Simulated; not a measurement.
# Th2H4, BLYP: a self-consistent calculation at fixed positions

Program: an electronic-structure code (development build), plane waves with its own PAW datasets. The cell is strained, with displaced atoms. It was generated, and needn't be a real material.

## Input

Lengths are in Å, energies in eV and positions fractional. Keys for the starting density, mixing and convergence are left out.

```yaml
crystal:
  lattice:
    - [0.087723, 4.136205, 5.130806]
    - [2.082813, -1.973143, 2.523752]
    - [2.061465, 2.00633, -2.4793]
  atoms:
    - { symbol: Th, position: [0.989694, 0.978827, 0.971414] }
    - { symbol: Th, position: [0.495588, 0.469638, 0.516927] }
    - { symbol: H, position: [0.369617, 0.874122, 0.13481] }
    - { symbol: H, position: [0.873733, 0.369893, 0.631598] }
    - { symbol: H, position: [0.121286, 0.645063, 0.394436] }
    - { symbol: H, position: [0.632106, 0.125247, 0.876828] }
kpoints:
  mp_grid: { grid: [3, 5, 5], shift: [0.0, 0.0, 0.5] }
magnetization:
  spin_polarized: false
scf:
  occupations: { method: fermi_dirac }
  lower_state_search: "off"
hamiltonian:
  pseudopotentials: { kind: paw }
  xc: blyp
basis:
  ecutwfc: 420
```

## Result

- Free energy: -26597.0929 eV per cell, -4432.8488 eV per atom (its zero depends on the PAW datasets)
- Energy extrapolated to zero smearing: -26597.0534 eV per cell
- Valence electrons: 28
- k-points at the start of the run: 38
- Spin: not polarised

Electrons near each atom are the smooth valence density's integral over a sphere (radii in Å: Th 1.40, H 0.66). The spheres may overlap, only waves up to 11 Å⁻¹ are summed, and the values aren't ionic charges.

| Atom | Electrons |
|---|---|
| Th 1 | 8.53 |
| Th 2 | 8.52 |
| H 3 | 0.70 |
| H 4 | 0.71 |
| H 5 | 0.71 |
| H 6 | 0.72 |

Long-wave Fourier components of the smooth valence density, as its integral over the cell times exp(-iG·r), in electrons:

| h k l | d, Å | Re | Im |
|---|---|---|---|
| 1 0 0 | 6.429 | 0.05 | 0.36 |
| 0 1 0 | 3.453 | 0.15 | -0.23 |
| 0 0 1 | 3.450 | -0.12 | 1.47 |
| 1 1 0 | 3.240 | 8.71 | 1.81 |
| 2 0 0 | 3.215 | 8.43 | 0.79 |
| 1 0 -1 | 3.174 | 8.29 | 0.06 |
| 0 1 -1 | 3.119 | 7.73 | 0.98 |
| 1 1 -1 | 3.083 | 0.26 | -1.24 |
| 1 0 1 | 2.921 | 4.25 | 0.77 |
| 1 -1 0 | 2.876 | 4.10 | -0.91 |
| 1 -1 1 | 2.593 | 0.03 | 1.01 |
| 2 1 0 | 2.540 | -0.02 | 0.04 |
| 2 1 -1 | 2.532 | 2.46 | 1.02 |
| 2 0 -1 | 2.478 | -0.13 | -0.40 |

This state isn't known to be the ground state.
